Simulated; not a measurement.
# CaTiO3, a composed functional: a self-consistent calculation at fixed positions

Program: an electronic-structure code (development build), plane waves with its own PAW datasets. The cell matches entry 1567490 of the Crystallography Open Database, at 0.973 times its volume per atom.

## Input

Lengths are in Å, energies in eV and positions fractional. Keys for the starting density, mixing and convergence are left out.

```yaml
crystal:
  lattice:
    - [3.86125143, 0.0, 0.0]
    - [0.0, 3.86125143, 0.0]
    - [0.0, 0.0, 3.86125143]
  atoms:
    - { symbol: Ca, position: [0.0, 0.0, 0.0] }
    - { symbol: Ti, position: [0.5, 0.5, 0.5] }
    - { symbol: O, position: [0.0, 0.5, 0.5] }
    - { symbol: O, position: [0.5, 0.0, 0.5] }
    - { symbol: O, position: [0.5, 0.5, 0.0] }
kpoints:
  mp_grid: { grid: [5, 5, 5], shift: [0.0, 0.0, 0.0] }
magnetization:
  spin_polarized: false
scf:
  occupations: { method: fermi_dirac, width: 0.0164 }
hamiltonian:
  pseudopotentials: { kind: paw }
  xc: { exchange: slater, correlation: pbe }
basis:
  ecutwfc: 420
```

## Result

- Free energy: -5829.3873 eV per cell, -1165.8775 eV per atom (its zero depends on the PAW datasets)
- Energy extrapolated to zero smearing: -5829.3873 eV per cell
- Valence electrons: 40
- k-points at the start of the run: 10
- Spin: not polarised

Electrons near each atom are the smooth valence density's integral over a sphere (radii in Å: Ca 1.40, Ti 1.40, O 0.95). The spheres may overlap, only waves up to 11 Å⁻¹ are summed, and the values aren't ionic charges.

| Atom | Electrons |
|---|---|
| Ca 1 | 8.38 |
| Ti 2 | 12.34 |
| O 3 | 5.67 |
| O 4 | 5.67 |
| O 5 | 5.67 |

Long-wave Fourier components of the smooth valence density, as its integral over the cell times exp(-iG·r), in electrons:

| h k l | d, Å | Re | Im |
|---|---|---|---|
| 0 0 1 | 3.861 | -6.86 | 0.00 |
| 0 1 0 | 3.861 | -6.86 | 0.00 |
| 1 0 0 | 3.861 | -6.86 | 0.00 |
| 0 1 1 | 2.730 | 7.56 | 0.00 |
| 0 1 -1 | 2.730 | 7.56 | 0.00 |
| 1 0 1 | 2.730 | 7.56 | 0.00 |
| 1 0 -1 | 2.730 | 7.56 | 0.00 |
| 1 1 0 | 2.730 | 7.56 | 0.00 |
| 1 -1 0 | 2.730 | 7.56 | 0.00 |
| 1 1 1 | 2.229 | 9.00 | 0.00 |
| 1 1 -1 | 2.229 | 9.00 | 0.00 |
| 1 -1 1 | 2.229 | 9.00 | 0.00 |
| 1 -1 -1 | 2.229 | 9.00 | 0.00 |
| 0 0 2 | 1.931 | 16.4 | 0.00 |

This state isn't known to be the ground state.
